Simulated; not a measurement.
# Ni2ZrS2, a composed functional: a self-consistent calculation at fixed positions

Program: an electronic-structure code (development build), plane waves with its own PAW datasets. The cell is a known structure type with other elements put in, at an estimated volume. It was generated, and needn't be a real material.

## Input

Lengths are in Å, energies in eV and positions fractional. Keys for the starting density, mixing and convergence are left out.

```yaml
crystal:
  lattice:
    - [1.886418, 3.267372, 0.0]
    - [-1.886418, 3.267372, 0.0]
    - [0.0, 0.0, 6.246246]
  atoms:
    - { symbol: Ni, position: [0.3333, 0.3334, 0.37649], spin: 2.0 }
    - { symbol: Ni, position: [0.6667, 0.6666, 0.62351], spin: 2.0 }
    - { symbol: Zr, position: [0.0, 0.0, 0.0] }
    - { symbol: S, position: [0.3333, 0.3334, 0.7463] }
    - { symbol: S, position: [0.6667, 0.6666, 0.2537] }
kpoints:
  mp_grid: { grid: [3, 3, 2], shift: [0, 0, 0] }
magnetization:
  spin_polarized: true
scf:
  occupations: { method: fermi_dirac }
hamiltonian:
  pseudopotentials: { kind: paw }
  xc: { preset: r2scan0, exx: 0.088 }
basis:
  ecutwfc: 500
```

## Result

The hybrid ran on the mesh above. Its free energy and density were then corrected to a 6×6×3 mesh, by adding the change that an r2SCAN run showed between the two meshes.

- Free energy: -17698.9916 eV per cell, -3539.7983 eV per atom (its zero depends on the PAW datasets)
- Valence electrons: 60
- k-points at the start of the run: 8
- Spin: collinear
- Total spin moment of the cell: about 0.1 μB

Electrons near each atom are the smooth valence density's integral over a sphere (radii in Å: Ni 1.38, Zr 1.40, S 1.32). The spheres may overlap, only waves up to 11 Å⁻¹ are summed, and the values aren't ionic charges. The spin moments are the program's own, from other spheres that don't overlap.

| Atom | Electrons | Spin moment, μB |
|---|---|---|
| Ni 1 | 17.94 | 0.03 |
| Ni 2 | 17.94 | 0.03 |
| Zr 3 | 9.92 | -0.01 |
| S 4 | 5.67 | 0.01 |
| S 5 | 5.67 | 0.01 |

Long-wave Fourier components of the smooth valence density, as its integral over the cell times exp(-iG·r), in electrons:

| h k l | d, Å | Re | Im |
|---|---|---|---|
| 0 0 1 | 6.246 | -14.3 | 0.00 |
| 1 1 0 | 3.267 | -10.8 | 0.00 |
| 1 0 0 | 3.267 | -10.8 | 0.00 |
| 0 1 0 | 3.267 | -10.8 | 0.00 |
| 0 0 2 | 3.123 | 1.06 | 0.00 |
| 1 1 1 | 2.895 | 27.3 | 0.00 |
| 1 1 -1 | 2.895 | 3.08 | 0.00 |
| 1 0 1 | 2.895 | 3.08 | 0.00 |
| 1 0 -1 | 2.895 | 27.3 | 0.00 |
| 0 1 1 | 2.895 | 3.10 | 0.00 |
| 0 1 -1 | 2.895 | 27.3 | 0.00 |
| 1 0 2 | 2.258 | 25.1 | 0.00 |
| 1 0 -2 | 2.258 | -15.0 | 0.00 |
| 1 1 2 | 2.258 | -15.0 | 0.00 |

This state isn't known to be the ground state.
